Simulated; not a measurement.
# TlCr, PBEsol with spin-orbit coupling: a self-consistent calculation at fixed positions

Program: an electronic-structure code (development build), plane waves with its own PAW datasets. The cell is a known structure type with other elements put in, then strained and with its atoms displaced. It was generated, and needn't be a real material.

## Input

Lengths are in Å, energies in eV and positions fractional. Keys for the starting density, mixing and convergence are left out.

```yaml
crystal:
  lattice:
    - [3.499424, -0.043334, -0.0485]
    - [-0.043334, 3.448433, 0.032253]
    - [-0.0485, 0.032253, 3.535373]
  atoms:
    - { symbol: Tl, position: [0.535142, 0.505302, 0.529562] }
    - { symbol: Cr, position: [0.995735, 0.997356, 0.010776] }
kpoints:
  mp_grid: { grid: [5, 5, 5], shift: [0.0, 0.5, 0.0] }
magnetization:
  noncollinear: true
  spin_orbit: true
scf:
  occupations: { method: fermi_dirac }
hamiltonian:
  pseudopotentials: { kind: paw_fr }
  xc: pbesol
basis:
  ecutwfc: 420
```

## Result

- Free energy: -14677.2630 eV per cell, -7338.6315 eV per atom (its zero depends on the PAW datasets)
- Energy extrapolated to zero smearing: -14677.1736 eV per cell
- Valence electrons: 27
- k-points at the start of the run: 63
- Spin: spinor wavefunctions, with every site's spin moment under 0.01 μB

Electrons near each atom are the smooth valence density's integral over a sphere (radii in Å: Tl 1.40, Cr 1.40). The spheres may overlap, only waves up to 11 Å⁻¹ are summed, and the values aren't ionic charges.

| Atom | Electrons |
|---|---|
| Tl 1 | 11.36 |
| Cr 2 | 12.87 |

Long-wave Fourier components of the smooth valence density, as its integral over the cell times exp(-iG·r), in electrons:

| h k l | d, Å | Re | Im |
|---|---|---|---|
| 0 0 1 | 3.534 | 2.32 | 0.81 |
| 1 0 0 | 3.498 | 2.41 | 2.05 |
| 0 1 0 | 3.447 | 2.23 | 0.44 |
| 1 0 -1 | 2.521 | 13.7 | 0.58 |
| 0 1 1 | 2.490 | 13.4 | -1.59 |
| 1 -1 0 | 2.486 | 13.4 | -0.93 |
| 1 0 1 | 2.453 | 12.9 | -2.42 |
| 0 1 -1 | 2.446 | 13.2 | 1.47 |
| 1 1 0 | 2.426 | 13.0 | -0.96 |
| 1 -1 -1 | 2.065 | 2.83 | 0.54 |
| 1 1 -1 | 2.006 | 2.83 | 1.00 |
| 1 -1 1 | 2.003 | 3.11 | 1.00 |
| 1 1 1 | 1.994 | 3.21 | 1.44 |
| 0 0 2 | 1.767 | 8.45 | -1.84 |

A later search on this cell and these settings reached a state 586 meV per atom lower, so the state above isn't the ground state.
